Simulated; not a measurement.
# La2TeN2, r2SCAN: a self-consistent calculation at fixed positions

Program: an electronic-structure code (development build), plane waves with its own PAW datasets. The cell is a known structure type with other elements put in, at an estimated volume. It was generated, and needn't be a real material.

## Input

Lengths are in Å, energies in eV and positions fractional. Keys for the starting density, mixing and convergence are left out.

```yaml
crystal:
  lattice:
    - [0.0, 4.109424, 0.0]
    - [4.109424, 0.0, 0.0]
    - [2.054712, 2.054712, -6.531675]
  atoms:
    - { symbol: La, position: [0.344, 0.344, 0.312] }
    - { symbol: La, position: [0.656, 0.656, 0.688] }
    - { symbol: Te, position: [0.0, 0.0, 0.0] }
    - { symbol: "N", position: [0.25, 0.75, 0.5] }
    - { symbol: "N", position: [0.75, 0.25, 0.5] }
kpoints:
  mp_grid: { grid: [5, 5, 3], shift: [0.0, 0.0, 0.5] }
magnetization:
  spin_polarized: false
scf:
  occupations: { method: cold, width: 0.0642 }
  lower_state_search: "off"
hamiltonian:
  pseudopotentials: { kind: paw }
  xc: r2scan
basis:
  ecutwfc: 500
```

## Result

- Free energy: -20299.5972 eV per cell, -4059.9194 eV per atom (its zero depends on the PAW datasets)
- Energy extrapolated to zero smearing: -20299.5959 eV per cell
- Valence electrons: 48
- k-points at the start of the run: 24
- Spin: not polarised

Electrons near each atom are the smooth valence density's integral over a sphere (radii in Å: La 1.40, Te 1.40, N 1.02). The spheres may overlap, only waves up to 11 Å⁻¹ are summed, and the values aren't ionic charges.

| Atom | Electrons |
|---|---|
| La 1 | 8.35 |
| La 2 | 8.35 |
| Te 3 | 14.16 |
| N 4 | 4.76 |
| N 5 | 4.76 |

Long-wave Fourier components of the smooth valence density, as its integral over the cell times exp(-iG·r), in electrons:

| h k l | d, Å | Re | Im |
|---|---|---|---|
| 0 0 1 | 6.532 | -1.93 | 0.00 |
| 0 1 0 | 3.920 | 5.07 | 0.00 |
| 0 1 1 | 3.920 | 5.07 | 0.00 |
| 1 0 0 | 3.920 | 5.07 | 0.00 |
| 1 0 1 | 3.920 | 5.07 | 0.00 |
| 0 0 2 | 3.266 | 10.9 | 0.00 |
| 0 1 2 | 2.989 | 17.3 | 0.00 |
| 0 1 -1 | 2.989 | 17.3 | 0.00 |
| 1 0 2 | 2.989 | 17.3 | 0.00 |
| 1 0 -1 | 2.989 | 17.3 | 0.00 |
| 1 1 1 | 2.906 | 9.95 | 0.00 |
| 1 -1 0 | 2.906 | 9.95 | 0.00 |
| 1 1 0 | 2.655 | 12.1 | 0.00 |
| 1 1 2 | 2.655 | 12.1 | 0.00 |

This state isn't known to be the ground state.
